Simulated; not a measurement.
# Sr4Pd4Al2, a composed functional: a self-consistent calculation at fixed positions

Program: an electronic-structure code (development build), plane waves with its own PAW datasets. The cell is strained, with displaced atoms. It was generated, and needn't be a real material.

## Input

Lengths are in Å, energies in eV and positions fractional. Keys for the starting density, mixing and convergence are left out.

```yaml
crystal:
  lattice:
    - [-5.281647, 0.037105, 3.069211]
    - [5.320393, -0.010783, 3.135978]
    - [-0.016453, 7.846201, 3.136528]
  atoms:
    - { symbol: Sr, position: [0.304608, 0.633014, 0.099649] }
    - { symbol: Sr, position: [0.734476, 0.406035, 0.899508] }
    - { symbol: Sr, position: [0.387543, 0.558762, 0.59709] }
    - { symbol: Sr, position: [0.146676, 0.985933, 0.404316] }
    - { symbol: Pd, position: [0.751474, 0.068795, 0.248931] }
    - { symbol: Pd, position: [0.310759, 0.997199, 0.757163] }
    - { symbol: Pd, position: [0.822149, 0.999423, 0.750304] }
    - { symbol: Pd, position: [0.749626, 0.571229, 0.247649] }
    - { symbol: Al, position: [0.005079, 0.002222, 0.001968] }
    - { symbol: Al, position: [0.756103, 0.252579, 0.495835] }
kpoints:
  mp_grid: { grid: [2, 2, 2], shift: [0, 0, 0] }
magnetization:
  spin_polarized: false
scf:
  occupations: { method: gaussian, width: 0.0161 }
hamiltonian:
  pseudopotentials: { kind: paw }
  xc:
    exchange: pbe
    correlation: pbe
    exx: { coeff: 0.165, omega: 0.162 }
basis:
  ecutwfc: 420
```

## Result

The hybrid ran on the mesh above. Its free energy and density were then corrected to a 4×4×3 mesh, by adding the change that a PBE run showed between the two meshes.

- Free energy: -43163.8868 eV per cell, -4316.3887 eV per atom (its zero depends on the PAW datasets)
- Valence electrons: 118
- k-points at the start of the run: 8
- Spin: not polarised

Electrons near each atom are the smooth valence density's integral over a sphere (radii in Å: Sr 1.40, Pd 1.40, Al 1.40). The spheres may overlap, only waves up to 11 Å⁻¹ are summed, and the values aren't ionic charges.

| Atom | Electrons |
|---|---|
| Sr 1 | 8.02 |
| Sr 2 | 8.01 |
| Sr 3 | 8.01 |
| Sr 4 | 8.02 |
| Pd 5 | 17.29 |
| Pd 6 | 17.29 |
| Pd 7 | 17.28 |
| Pd 8 | 17.28 |
| Al 9 | 2.13 |
| Al 10 | 2.06 |

Long-wave Fourier components of the smooth valence density, as its integral over the cell times exp(-iG·r), in electrons:

| h k l | d, Å | Re | Im |
|---|---|---|---|
| 0 0 1 | 7.833 | 0.93 | -0.01 |
| 1 -1 0 | 5.301 | 1.65 | 0.06 |
| 0 1 1 | 5.097 | -2.57 | 22.4 |
| 0 1 0 | 5.088 | 22.4 | 3.36 |
| 1 0 1 | 5.061 | 22.4 | 3.07 |
| 1 0 0 | 5.024 | -1.33 | 22.0 |
| 1 -1 1 | 4.409 | -6.93 | -0.65 |
| 1 -1 -1 | 4.371 | -8.62 | -1.11 |
| 0 0 2 | 3.916 | -45.2 | 0.72 |
| 0 1 2 | 3.754 | -19.9 | 10.8 |
| 1 0 2 | 3.751 | -9.26 | -20.5 |
| 0 1 -1 | 3.743 | -9.15 | -20.3 |
| 1 0 -1 | 3.706 | -21.0 | 8.63 |
| 1 -1 2 | 3.164 | 16.3 | -0.18 |

This state isn't known to be the ground state.
